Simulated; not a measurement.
# Ti8O24Ba8, PBE +U: a self-consistent calculation at fixed positions

Program: an electronic-structure code (development build), plane waves with its own PAW datasets. The cell is a crystal's, with a point defect. It was generated, and needn't be a real material.

## Input

Lengths are in Å, energies in eV and positions fractional. Keys for the starting density, mixing and convergence are left out.

```yaml
crystal:
  lattice:
    - [8.03695563, 0.0, 0.0]
    - [0.0, 8.03695563, 0.0]
    - [0.0, 0.0, 8.03695563]
  atoms:
    - { symbol: Ti, position: [0.0, 0.0, 0.0], spin: 1.0 }
    - { symbol: Ti, position: [0.0, 0.0, 0.5] }
    - { symbol: Ti, position: [0.0, 0.5, 0.0] }
    - { symbol: Ti, position: [0.0, 0.5, 0.5] }
    - { symbol: Ti, position: [0.5, 0.0, 0.0] }
    - { symbol: Ti, position: [0.5, 0.0, 0.5] }
    - { symbol: Ti, position: [0.5, 0.5, 0.0] }
    - { symbol: Ti, position: [0.5, 0.5, 0.5] }
    - { symbol: O, position: [0.259927179, 0.0, 0.0] }
    - { symbol: O, position: [0.25, 0.0, 0.5] }
    - { symbol: O, position: [0.25, 0.5, 0.0] }
    - { symbol: O, position: [0.25, 0.5, 0.5] }
    - { symbol: O, position: [0.740072821, 0.0, 0.0] }
    - { symbol: O, position: [0.75, 0.0, 0.5] }
    - { symbol: O, position: [0.75, 0.5, 0.0] }
    - { symbol: O, position: [0.75, 0.5, 0.5] }
    - { symbol: O, position: [0.0, 0.259927179, 0.0] }
    - { symbol: O, position: [0.0, 0.25, 0.5] }
    - { symbol: O, position: [0.0, 0.740072821, 0.0] }
    - { symbol: O, position: [0.0, 0.75, 0.5] }
    - { symbol: O, position: [0.5, 0.25, 0.0] }
    - { symbol: O, position: [0.5, 0.25, 0.5] }
    - { symbol: O, position: [0.5, 0.75, 0.0] }
    - { symbol: O, position: [0.5, 0.75, 0.5] }
    - { symbol: O, position: [0.0, 0.0, 0.259927179] }
    - { symbol: O, position: [0.0, 0.0, 0.740072821] }
    - { symbol: O, position: [0.0, 0.5, 0.25] }
    - { symbol: O, position: [0.0, 0.5, 0.75] }
    - { symbol: O, position: [0.5, 0.0, 0.25] }
    - { symbol: O, position: [0.5, 0.0, 0.75] }
    - { symbol: O, position: [0.5, 0.5, 0.25] }
    - { symbol: O, position: [0.5, 0.5, 0.75] }
    - { symbol: Ba, position: [0.25, 0.25, 0.25] }
    - { symbol: Ba, position: [0.25, 0.25, 0.75] }
    - { symbol: Ba, position: [0.25, 0.75, 0.25] }
    - { symbol: Ba, position: [0.25, 0.75, 0.75] }
    - { symbol: Ba, position: [0.75, 0.25, 0.25] }
    - { symbol: Ba, position: [0.75, 0.25, 0.75] }
    - { symbol: Ba, position: [0.75, 0.75, 0.25] }
    - { symbol: Ba, position: [0.75, 0.75, 0.75] }
kpoints:
  mp_grid: { grid: [3, 3, 3], shift: [0.0, 0.0, 0.0] }
magnetization:
  spin_polarized: true
scf:
  occupations: { method: fermi_dirac }
hamiltonian:
  pseudopotentials: { kind: paw }
  xc: pbe
  hubbard:
    projectors: all-electron-ortho-atomic
    sites: [{ species: Ti, l: d, u_eff: 4.1 }]
basis:
  ecutwfc: 420
total_charge: -1
```

## Result

- Free energy: -81235.7118 eV per cell, -2030.8928 eV per atom (its zero depends on the PAW datasets)
- Energy extrapolated to zero smearing: -81235.7072 eV per cell
- Valence electrons: 321
- k-points at the start of the run: 14 (the crystal's symmetry wasn't imposed)
- Spin: collinear

Electrons near each atom are the smooth valence density's integral over a sphere (radii in Å: Ti 1.40, O 0.95, Ba 1.40). The spheres may overlap, only waves up to 11 Å⁻¹ are summed, and the values aren't ionic charges. The spin moments are the program's own, from other spheres that don't overlap.

| Atom | Electrons | Spin moment, μB |
|---|---|---|
| Ti 1 | 11.21 | 0.69 |
| Ti 2 | 11.77 | 0.01 |
| Ti 3 | 11.78 | 0.03 |
| Ti 4 | 11.54 | 0.01 |
| Ti 5 | 11.77 | 0.01 |
| Ti 6 | 11.54 | 0.00 |
| Ti 7 | 11.54 | 0.01 |
| Ti 8 | 11.54 | 0.00 |
| O 9 | 5.74 | -0.01 |
| O 10 | 5.73 | 0.00 |
| O 11 | 5.73 | 0.00 |
| O 12 | 5.73 | 0.00 |
| O 13 | 5.74 | -0.01 |
| O 14 | 5.73 | 0.00 |
| O 15 | 5.73 | 0.00 |
| O 16 | 5.73 | 0.00 |
| O 17 | 5.74 | -0.01 |
| O 18 | 5.73 | 0.00 |
| O 19 | 5.74 | -0.01 |
| O 20 | 5.73 | 0.00 |
| O 21 | 5.73 | 0.00 |
| O 22 | 5.73 | 0.00 |
| O 23 | 5.73 | 0.00 |
| O 24 | 5.73 | 0.00 |
| O 25 | 5.74 | -0.01 |
| O 26 | 5.74 | -0.01 |
| O 27 | 5.73 | 0.00 |
| O 28 | 5.73 | 0.00 |
| O 29 | 5.73 | 0.00 |
| O 30 | 5.73 | 0.00 |
| O 31 | 5.73 | 0.00 |
| O 32 | 5.73 | 0.00 |
| Ba 33 | 7.47 | 0.00 |
| Ba 34 | 7.47 | 0.00 |
| Ba 35 | 7.47 | 0.00 |
| Ba 36 | 7.47 | 0.00 |
| Ba 37 | 7.47 | 0.00 |
| Ba 38 | 7.47 | 0.00 |
| Ba 39 | 7.47 | 0.00 |
| Ba 40 | 7.47 | 0.00 |

Long-wave Fourier components of the smooth valence density, as its integral over the cell times exp(-iG·r), in electrons:

| h k l | d, Å | Re | Im |
|---|---|---|---|
| 0 0 1 | 8.037 | -0.61 | 0.00 |
| 0 1 0 | 8.037 | -0.64 | 0.00 |
| 1 0 0 | 8.037 | -0.61 | 0.00 |
| 0 1 1 | 5.683 | -1.37 | 0.00 |
| 0 1 -1 | 5.683 | -1.37 | 0.00 |
| 1 0 1 | 5.683 | -1.37 | 0.00 |
| 1 0 -1 | 5.683 | -1.33 | 0.00 |
| 1 1 0 | 5.683 | -1.37 | 0.00 |
| 1 -1 0 | 5.683 | -1.37 | 0.00 |
| 1 1 1 | 4.640 | -2.01 | 0.00 |
| 1 1 -1 | 4.640 | -1.98 | 0.00 |
| 1 -1 1 | 4.640 | -2.01 | 0.00 |
| 1 -1 -1 | 4.640 | -1.98 | 0.00 |
| 0 0 2 | 4.019 | 68.0 | 0.00 |

This state isn't known to be the ground state.
